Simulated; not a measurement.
# Pb, HSE06: a self-consistent calculation at fixed positions

Program: an electronic-structure code (development build), plane waves with its own PAW datasets. The cell is a known structure type with other elements put in, at an estimated volume. It was generated, and needn't be a real material.

## Input

Lengths are in Å, energies in eV and positions fractional. Keys for the starting density, mixing and convergence are left out.

```yaml
crystal:
  lattice:
    - [3.257121, 0.0, 0.0]
    - [1.086177, 3.07068, 0.0]
    - [1.086177, 0.767922, 2.973107]
  atoms:
    - { symbol: Pb, position: [0.0, 0.0, 0.0] }
kpoints:
  mp_grid: { grid: [4, 4, 4], shift: [0, 0, 0] }
magnetization:
  spin_polarized: false
scf:
  occupations: { method: gaussian, width: 0.2555 }
hamiltonian:
  pseudopotentials: { kind: paw }
  xc: hse06
basis:
  ecutwfc: 420
```

## Result

The hybrid ran on the mesh above. Its free energy and density were then corrected to a 6×6×6 mesh, by adding the change that a PBE run showed between the two meshes.

- Free energy: -11909.9415 eV per cell, -11909.9415 eV per atom (its zero depends on the PAW datasets)
- Valence electrons: 14
- k-points at the start of the run: 13
- Spin: not polarised

Electrons near each atom are the smooth valence density's integral over a sphere (radii in Å: Pb 1.40). The spheres may overlap, only waves up to 11 Å⁻¹ are summed, and the values aren't ionic charges.

| Atom | Electrons |
|---|---|
| Pb 1 | 11.99 |

Long-wave Fourier components of the smooth valence density, as its integral over the cell times exp(-iG·r), in electrons:

| h k l | d, Å | Re | Im |
|---|---|---|---|
| 0 1 0 | 2.973 | 7.39 | 0.00 |
| 1 0 0 | 2.973 | 7.39 | 0.00 |
| 0 0 1 | 2.973 | 7.39 | 0.00 |
| 1 1 1 | 2.428 | 5.76 | 0.00 |
| 0 1 1 | 2.428 | 5.77 | 0.00 |
| 1 1 0 | 2.428 | 5.77 | 0.00 |
| 1 0 1 | 2.428 | 5.77 | 0.00 |
| 0 1 -1 | 1.880 | 3.84 | 0.00 |
| 1 -1 0 | 1.880 | 3.84 | 0.00 |
| 1 0 -1 | 1.880 | 3.84 | 0.00 |
| 1 2 1 | 1.589 | 2.65 | 0.00 |
| 1 1 2 | 1.589 | 2.65 | 0.00 |
| 2 1 1 | 1.589 | 2.65 | 0.00 |
| 1 -1 1 | 1.589 | 2.64 | 0.00 |

This state isn't known to be the ground state.
